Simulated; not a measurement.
# Ru2As4, HSE06: a self-consistent calculation at fixed positions

Program: an electronic-structure code (development build), plane waves with its own PAW datasets. The cell matches entry 9009914 of the Crystallography Open Database, at 1.000 times its volume per atom.

## Input

Lengths are in Å, energies in eV and positions fractional. Keys for the starting density, mixing and convergence are left out.

```yaml
crystal:
  lattice:
    - [5.427502, 0.0, 0.0]
    - [0.0, 6.182947, 0.0]
    - [0.0, 0.0, 2.968282]
  atoms:
    - { symbol: Ru, position: [0.0, 0.0, 0.0] }
    - { symbol: Ru, position: [0.5, 0.5, 0.5] }
    - { symbol: As, position: [0.17, 0.3666, 0.0] }
    - { symbol: As, position: [0.83, 0.6334, 0.0] }
    - { symbol: As, position: [0.67, 0.1334, 0.5] }
    - { symbol: As, position: [0.33, 0.8666, 0.5] }
kpoints:
  mp_grid: { grid: [2, 2, 4], shift: [0, 0, 0] }
magnetization:
  spin_polarized: false
scf:
  occupations: { method: cold, width: 0.022 }
hamiltonian:
  pseudopotentials: { kind: paw }
  xc: hse06
basis:
  ecutwfc: 420
```

## Result

The hybrid ran on the mesh above. Its free energy and density were then corrected to a 4×3×6 mesh, by adding the change that a PBE run showed between the two meshes.

- Free energy: -31193.1746 eV per cell, -5198.8624 eV per atom (its zero depends on the PAW datasets)
- Valence electrons: 92
- k-points at the start of the run: 12
- Spin: not polarised

Electrons near each atom are the smooth valence density's integral over a sphere (radii in Å: Ru 1.40, As 1.40). The spheres may overlap, only waves up to 11 Å⁻¹ are summed, and the values aren't ionic charges.

| Atom | Electrons |
|---|---|
| Ru 1 | 15.52 |
| Ru 2 | 15.52 |
| As 3 | 14.29 |
| As 4 | 14.29 |
| As 5 | 14.29 |
| As 6 | 14.29 |

Long-wave Fourier components of the smooth valence density, as its integral over the cell times exp(-iG·r), in electrons:

| h k l | d, Å | Re | Im |
|---|---|---|---|
| 1 1 0 | 4.079 | 8.91 | 0.00 |
| 1 -1 0 | 4.079 | 8.91 | 0.00 |
| 0 2 0 | 3.091 | 15.5 | 0.00 |
| 2 0 0 | 2.714 | -2.60 | 0.00 |
| 1 2 0 | 2.686 | 32.1 | 0.00 |
| 1 -2 0 | 2.686 | -32.1 | 0.00 |
| 0 1 1 | 2.676 | -7.48 | 0.00 |
| 0 1 -1 | 2.676 | -7.48 | 0.00 |
| 1 0 1 | 2.604 | 34.4 | 0.00 |
| 1 0 -1 | 2.604 | 34.4 | 0.00 |
| 2 1 0 | 2.485 | -21.9 | 0.00 |
| 2 -1 0 | 2.485 | 21.9 | 0.00 |
| 1 1 1 | 2.400 | -22.1 | 0.00 |
| 1 1 -1 | 2.400 | -22.1 | 0.00 |

This state isn't known to be the ground state.
